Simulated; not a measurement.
# OsMn3C, a composed functional: a self-consistent calculation at fixed positions

Program: an electronic-structure code (development build), plane waves with its own PAW datasets. The cell is a known structure type with other elements put in, then strained and with its atoms displaced. It was generated, and needn't be a real material.

## Input

Lengths are in Å, energies in eV and positions fractional. Keys for the starting density, mixing and convergence are left out.

```yaml
crystal:
  lattice:
    - [3.936938, -0.01219, 0.146537]
    - [-0.01219, 3.794914, -0.101496]
    - [0.146537, -0.101496, 3.845976]
  atoms:
    - { symbol: Os, position: [0.996079, 0.040666, 0.983172] }
    - { symbol: Mn, position: [0.947835, 0.513801, 0.535293] }
    - { symbol: Mn, position: [0.465393, 0.981915, 0.480808] }
    - { symbol: Mn, position: [0.49653, 0.469378, 0.985768] }
    - { symbol: C, position: [0.457089, 0.506195, 0.479357] }
kpoints:
  mp_grid: { grid: [5, 5, 5], shift: [0.0, 0.0, 0.0] }
magnetization:
  spin_polarized: false
scf:
  occupations: { method: fermi_dirac }
  lower_state_search: "off"
hamiltonian:
  pseudopotentials: { kind: paw }
  xc: { exchange: { slater: 0.37, rpw86: 0.63 }, correlation: pbe }
basis:
  ecutwfc: 420
```

## Result

- Free energy: -23197.1726 eV per cell, -4639.4345 eV per atom (its zero depends on the PAW datasets)
- Energy extrapolated to zero smearing: -23197.0692 eV per cell
- Valence electrons: 65
- k-points at the start of the run: 63
- Spin: not polarised

Electrons near each atom are the smooth valence density's integral over a sphere (radii in Å: Os 1.40, Mn 1.40, C 1.06). The spheres may overlap, only waves up to 11 Å⁻¹ are summed, and the values aren't ionic charges.

| Atom | Electrons |
|---|---|
| Os 1 | 14.75 |
| Mn 2 | 15.21 |
| Mn 3 | 15.37 |
| Mn 4 | 15.34 |
| C 5 | 4.29 |

Long-wave Fourier components of the smooth valence density, as its integral over the cell times exp(-iG·r), in electrons:

| h k l | d, Å | Re | Im |
|---|---|---|---|
| 1 0 0 | 3.929 | -3.80 | 0.53 |
| 0 0 1 | 3.834 | -3.26 | 3.06 |
| 0 1 0 | 3.791 | -3.72 | -2.58 |
| 1 0 1 | 2.853 | -0.04 | 3.16 |
| 0 1 -1 | 2.770 | -0.11 | -2.95 |
| 1 -1 0 | 2.732 | 0.76 | -3.74 |
| 1 1 0 | 2.723 | 0.74 | -4.86 |
| 1 0 -1 | 2.646 | 1.61 | -3.81 |
| 0 1 1 | 2.627 | 0.31 | -8.76 |
| 1 -1 1 | 2.326 | 29.9 | 4.58 |
| 1 1 1 | 2.235 | 28.2 | 4.95 |
| 1 1 -1 | 2.206 | 27.5 | 4.28 |
| 1 -1 -1 | 2.136 | 26.1 | 3.25 |
| 2 0 0 | 1.964 | 25.6 | 8.69 |

This state isn't known to be the ground state.
